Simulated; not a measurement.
# C6Sc2Al6, BLYP: a self-consistent calculation at fixed positions

Program: an electronic-structure code (development build), plane waves with its own PAW datasets. The cell is a known structure type with other elements put in, at an estimated volume, with no exact symmetry. It was generated, and needn't be a real material.

## Input

Lengths are in Å, energies in eV and positions fractional. Keys for the starting density, mixing and convergence are left out.

```yaml
crystal:
  lattice:
    - [3.3898409, -0.00196745, -0.00293595]
    - [-1.69662445, 2.93305333, 0.00243647]
    - [-0.01468177, 0.0055917, 16.94139051]
  atoms:
    - { symbol: C, position: [0.320534, 0.655039, 0.24974] }
    - { symbol: C, position: [0.646494, 0.342739, 0.74816] }
    - { symbol: C, position: [0.311782, 0.652089, 0.58881] }
    - { symbol: C, position: [0.653689, 0.331594, 0.08856] }
    - { symbol: C, position: [0.358926, 0.68733, 0.915152] }
    - { symbol: C, position: [0.661173, 0.365667, 0.415493] }
    - { symbol: Sc, position: [0.041959, 0.021655, 0.99665] }
    - { symbol: Sc, position: [0.989429, 0.963298, 0.495998] }
    - { symbol: Al, position: [0.372237, 0.696685, 0.130641] }
    - { symbol: Al, position: [0.65268, 0.34989, 0.632528] }
    - { symbol: Al, position: [0.297259, 0.638339, 0.375888] }
    - { symbol: Al, position: [0.654467, 0.354555, 0.876486] }
    - { symbol: Al, position: [0.329926, 0.651065, 0.753544] }
    - { symbol: Al, position: [0.667816, 0.336683, 0.247348] }
kpoints:
  mp_grid: { grid: [6, 6, 1], shift: [0.0, 0.0, 0.5] }
magnetization:
  spin_polarized: false
scf:
  occupations: { method: fermi_dirac }
  lower_state_search: "off"
hamiltonian:
  pseudopotentials: { kind: paw }
  xc: blyp
basis:
  ecutwfc: 420
```

## Result

- Free energy: -9043.1211 eV per cell, -645.9372 eV per atom (its zero depends on the PAW datasets)
- Energy extrapolated to zero smearing: -9043.1106 eV per cell
- Valence electrons: 64
- k-points at the start of the run: 20
- Spin: not polarised

Electrons near each atom are the smooth valence density's integral over a sphere (radii in Å: C 1.06, Sc 1.40, Al 1.40). The spheres may overlap, only waves up to 11 Å⁻¹ are summed, and the values aren't ionic charges.

| Atom | Electrons |
|---|---|
| C 1 | 4.14 |
| C 2 | 4.16 |
| C 3 | 3.84 |
| C 4 | 3.87 |
| C 5 | 3.93 |
| C 6 | 3.95 |
| Sc 7 | 9.76 |
| Sc 8 | 9.77 |
| Al 9 | 2.82 |
| Al 10 | 2.82 |
| Al 11 | 2.77 |
| Al 12 | 2.77 |
| Al 13 | 2.91 |
| Al 14 | 2.89 |

Long-wave Fourier components of the smooth valence density, as its integral over the cell times exp(-iG·r), in electrons:

| h k l | d, Å | Re | Im |
|---|---|---|---|
| 0 0 1 | 16.941 | 0.09 | -0.02 |
| 0 0 2 | 8.471 | 14.4 | 0.63 |
| 0 0 3 | 5.647 | -0.05 | -0.14 |
| 0 0 4 | 4.235 | 12.7 | 2.46 |
| 0 0 5 | 3.388 | -0.02 | -0.21 |
| 1 -1 0 | 2.936 | 4.71 | -2.48 |
| 1 0 0 | 2.933 | 2.82 | -1.58 |
| 0 1 0 | 2.932 | 2.53 | 0.90 |
| 1 -1 -1 | 2.894 | -0.49 | 0.33 |
| 1 -1 1 | 2.892 | 0.22 | 0.74 |
| 1 0 -1 | 2.891 | -0.73 | -1.36 |
| 1 0 1 | 2.890 | -1.19 | -2.18 |
| 0 1 1 | 2.889 | 1.28 | -2.04 |
| 0 1 -1 | 2.889 | 0.72 | -2.30 |

This state isn't known to be the ground state.
